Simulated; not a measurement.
# Rb4Au3PdS4, PBE: a self-consistent calculation at fixed positions

Program: an electronic-structure code (development build), plane waves with its own PAW datasets. The cell is a crystal's, with a point defect. It was generated, and needn't be a real material.

## Input

Lengths are in Å, energies in eV and positions fractional. Keys for the starting density, mixing and convergence are left out.

```yaml
crystal:
  lattice:
    - [3.406486, 4.112828, 6.742619]
    - [3.4697, -4.218207, 0.033042]
    - [3.084941, 3.957273, -6.485062]
  atoms:
    - { symbol: Rb, position: [0.30052, 0.634846, 0.041051] }
    - { symbol: Rb, position: [0.798896, 0.632388, 0.569529] }
    - { symbol: Rb, position: [0.181695, 0.358107, 0.452253] }
    - { symbol: Rb, position: [0.695059, 0.347027, 0.959714] }
    - { symbol: Au, position: [0.013387, 0.014068, 0.996336] }
    - { symbol: Au, position: [0.515004, 0.978939, 0.508171] }
    - { symbol: Au, position: [0.253773, 0.011115, 0.750421] }
    - { symbol: Pd, position: [0.765273, 0.028676, 0.249599] }
    - { symbol: S, position: [0.01809, 0.180257, 0.760276] }
    - { symbol: S, position: [0.527368, 0.191714, 0.263561] }
    - { symbol: S, position: [0.491967, 0.795082, 0.727282] }
    - { symbol: S, position: [0.983711, 0.783343, 0.250419] }
kpoints:
  mp_grid: { grid: [2, 4, 3], shift: [0.0, 0.0, 0.0] }
magnetization:
  spin_polarized: false
scf:
  occupations: { method: fermi_dirac }
  lower_state_search: "off"
hamiltonian:
  pseudopotentials: { kind: paw }
  xc: pbe
basis:
  ecutwfc: 420
```

## Result

- Free energy: -63105.9740 eV per cell, -5258.8312 eV per atom (its zero depends on the PAW datasets)
- Energy extrapolated to zero smearing: -63105.8744 eV per cell
- Valence electrons: 135
- k-points at the start of the run: 14
- Spin: not polarised

Electrons near each atom are the smooth valence density's integral over a sphere (radii in Å: Rb 1.40, Au 1.40, Pd 1.40, S 1.32). The spheres may overlap, only waves up to 11 Å⁻¹ are summed, and the values aren't ionic charges.

| Atom | Electrons |
|---|---|
| Rb 1 | 7.46 |
| Rb 2 | 7.47 |
| Rb 3 | 7.46 |
| Rb 4 | 7.47 |
| Au 5 | 17.86 |
| Au 6 | 17.94 |
| Au 7 | 17.85 |
| Pd 8 | 17.19 |
| S 9 | 5.47 |
| S 10 | 5.30 |
| S 11 | 5.43 |
| S 12 | 5.21 |

Long-wave Fourier components of the smooth valence density, as its integral over the cell times exp(-iG·r), in electrons:

| h k l | d, Å | Re | Im |
|---|---|---|---|
| 1 0 0 | 8.252 | 1.78 | 0.21 |
| 0 0 1 | 7.841 | -0.23 | 2.90 |
| 1 0 -1 | 6.606 | -1.23 | -0.59 |
| 0 1 0 | 5.346 | 52.6 | -3.46 |
| 1 0 1 | 5.065 | 50.0 | -5.28 |
| 1 -1 0 | 4.835 | -1.06 | 3.42 |
| 0 1 -1 | 4.819 | 2.71 | -5.96 |
| 1 1 0 | 4.205 | 2.35 | -3.88 |
| 1 1 -1 | 4.203 | 3.61 | 5.09 |
| 2 0 0 | 4.126 | -1.94 | -4.09 |
| 1 -1 1 | 4.121 | 38.2 | 0.10 |
| 2 0 -1 | 4.120 | -2.85 | 1.37 |
| 1 -1 -1 | 4.110 | -2.23 | -6.82 |
| 0 1 1 | 4.102 | -2.33 | -1.89 |

This state isn't known to be the ground state.
